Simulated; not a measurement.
# Ge4YCa7, r2SCAN: a self-consistent calculation at fixed positions

Program: an electronic-structure code (development build), plane waves with its own PAW datasets. The cell is a crystal's, with a point defect. It was generated, and needn't be a real material.

## Input

Lengths are in Å, energies in eV and positions fractional. Keys for the starting density, mixing and convergence are left out.

```yaml
crystal:
  lattice:
    - [8.332365, 4.794314, -0.07566]
    - [-2.801167, 4.835385, 0.021852]
    - [-0.063488, -0.003798, 7.202645]
  atoms:
    - { symbol: Ge, position: [0.16729, 0.492624, 0.292485] }
    - { symbol: Ge, position: [0.664341, 0.988787, 0.272249] }
    - { symbol: Ge, position: [0.32112, 0.003917, 0.78298] }
    - { symbol: Ge, position: [0.813309, 0.510263, 0.775708] }
    - { symbol: "Y", position: [0.005579, 0.015758, 0.022984] }
    - { symbol: Ca, position: [0.496219, 0.500288, 0.001539] }
    - { symbol: Ca, position: [0.007555, 0.026311, 0.535333] }
    - { symbol: Ca, position: [0.477306, 0.504456, 0.574748] }
    - { symbol: Ca, position: [0.135909, 0.518102, 0.803308] }
    - { symbol: Ca, position: [0.659011, 0.998535, 0.800413] }
    - { symbol: Ca, position: [0.345186, 0.995462, 0.266548] }
    - { symbol: Ca, position: [0.825203, 0.485343, 0.336977] }
kpoints:
  mp_grid: { grid: [2, 3, 3], shift: [0.5, 0.0, 0.0] }
magnetization:
  spin_polarized: false
scf:
  occupations: { method: gaussian, width: 0.0119 }
  lower_state_search: "off"
hamiltonian:
  pseudopotentials: { kind: paw }
  xc: r2scan
basis:
  ecutwfc: 500
```

## Result

- Free energy: -33827.7410 eV per cell, -2818.9784 eV per atom (its zero depends on the PAW datasets)
- Energy extrapolated to zero smearing: -33827.7406 eV per cell
- Valence electrons: 137
- k-points at the start of the run: 9
- Spin: not polarised

Electrons near each atom are the smooth valence density's integral over a sphere (radii in Å: Ge 1.40, Y 1.40, Ca 1.40). The spheres may overlap, only waves up to 11 Å⁻¹ are summed, and the values aren't ionic charges.

| Atom | Electrons |
|---|---|
| Ge 1 | 12.67 |
| Ge 2 | 12.70 |
| Ge 3 | 12.72 |
| Ge 4 | 12.74 |
| Y 5 | 8.68 |
| Ca 6 | 8.36 |
| Ca 7 | 8.34 |
| Ca 8 | 8.34 |
| Ca 9 | 8.38 |
| Ca 10 | 8.37 |
| Ca 11 | 8.34 |
| Ca 12 | 8.34 |

Long-wave Fourier components of the smooth valence density, as its integral over the cell times exp(-iG·r), in electrons:

| h k l | d, Å | Re | Im |
|---|---|---|---|
| 1 0 0 | 9.612 | 0.14 | -0.75 |
| 0 0 1 | 7.202 | 1.33 | 4.92 |
| 1 0 -1 | 5.808 | -1.71 | -0.26 |
| 1 0 1 | 5.721 | -3.43 | -1.99 |
| 0 1 0 | 5.588 | 0.45 | -0.65 |
| 1 -1 0 | 4.837 | -7.71 | 0.94 |
| 1 1 0 | 4.825 | -9.45 | -3.91 |
| 2 0 0 | 4.806 | -9.20 | -3.02 |
| 0 1 1 | 4.432 | 3.06 | -2.99 |
| 0 1 -1 | 4.398 | 5.65 | 4.93 |
| 1 -1 -1 | 4.043 | -18.4 | -6.45 |
| 2 0 -1 | 4.027 | 15.1 | -3.72 |
| 1 1 -1 | 4.011 | -15.3 | -4.39 |
| 1 1 1 | 4.006 | 17.0 | 4.32 |

This state isn't known to be the ground state.
